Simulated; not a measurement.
# Bi3O10V2Na, r2SCAN: a self-consistent calculation at fixed positions

Program: an electronic-structure code (development build), plane waves with its own PAW datasets. The cell is disordered. It was generated, and needn't be a real material.

## Input

Lengths are in Å, energies in eV and positions fractional. Keys for the starting density, mixing and convergence are left out.

```yaml
crystal:
  lattice:
    - [6.059892, -0.055575, 1.080243]
    - [0.479819, 5.569081, -0.045567]
    - [-0.730011, -0.157908, 6.998309]
  atoms:
    - { symbol: Bi, position: [0.929599, 0.114435, 0.127212] }
    - { symbol: O, position: [0.50111, 0.440668, 0.461441] }
    - { symbol: Bi, position: [0.019453, 0.60366, 0.000681] }
    - { symbol: O, position: [0.72045, 0.826897, 0.313109] }
    - { symbol: O, position: [0.02497, 0.952636, 0.794441] }
    - { symbol: V, position: [0.076416, 0.368574, 0.48364] }
    - { symbol: O, position: [0.582794, 0.149364, 0.320315] }
    - { symbol: O, position: [0.340442, 0.539818, 0.698537] }
    - { symbol: O, position: [0.594563, 0.203509, 0.74791] }
    - { symbol: Na, position: [0.298576, 0.847155, 0.396781] }
    - { symbol: O, position: [0.882484, 0.277236, 0.806046] }
    - { symbol: O, position: [0.328508, 0.124942, 0.071965] }
    - { symbol: V, position: [0.701377, 0.721507, 0.662526] }
    - { symbol: Bi, position: [0.546658, 0.47679, 0.09205] }
    - { symbol: O, position: [0.196472, 0.230047, 0.845164] }
    - { symbol: O, position: [0.40437, 0.830754, 0.927243] }
kpoints:
  mp_grid: { grid: [3, 3, 3], shift: [0.5, 0.0, 0.0] }
magnetization:
  spin_polarized: false
scf:
  occupations: { method: fermi_dirac }
  lower_state_search: "off"
hamiltonian:
  pseudopotentials: { kind: paw }
  xc: r2scan
basis:
  ecutwfc: 500
```

## Result

- Free energy: -50203.6881 eV per cell, -3137.7305 eV per atom (its zero depends on the PAW datasets)
- Energy extrapolated to zero smearing: -50203.4057 eV per cell
- Valence electrons: 140
- k-points at the start of the run: 14
- Spin: not polarised

Electrons near each atom are the smooth valence density's integral over a sphere (radii in Å: Bi 1.40, O 0.95, V 1.40, Na 1.40). The spheres may overlap, only waves up to 11 Å⁻¹ are summed, and the values aren't ionic charges.

| Atom | Electrons |
|---|---|
| Bi 1 | 12.78 |
| O 2 | 5.37 |
| Bi 3 | 12.73 |
| O 4 | 5.43 |
| O 5 | 5.40 |
| V 6 | 11.44 |
| O 7 | 5.40 |
| O 8 | 5.34 |
| O 9 | 5.28 |
| Na 10 | 8.24 |
| O 11 | 5.40 |
| O 12 | 5.38 |
| V 13 | 11.31 |
| Bi 14 | 12.61 |
| O 15 | 5.35 |
| O 16 | 5.35 |

Long-wave Fourier components of the smooth valence density, as the integral over the cell of the density times exp(-iG·r), in electrons:

| h k l | d, Å | Re | Im |
|---|---|---|---|
| 0 0 1 | 7.012 | 13.4 | 2.23 |
| 1 0 0 | 6.121 | 0.86 | 1.56 |
| 0 1 0 | 5.569 | -8.61 | -6.86 |
| 1 0 1 | 4.795 | 10.8 | 4.35 |
| 0 1 -1 | 4.460 | 7.45 | 2.14 |
| 1 0 -1 | 4.447 | 7.97 | -5.39 |
| 1 1 0 | 4.287 | 2.62 | -6.46 |
| 0 1 1 | 4.269 | 0.25 | -10.8 |
| 1 -1 0 | 3.970 | 8.38 | 8.26 |
| 1 1 1 | 3.688 | 11.3 | -5.87 |
| 1 1 -1 | 3.628 | 7.29 | 5.65 |
| 1 -1 1 | 3.581 | -2.33 | -7.09 |
| 0 0 2 | 3.506 | 4.60 | -0.51 |
| 1 -1 -1 | 3.340 | 2.68 | -14.3 |

This state isn't known to be the ground state.
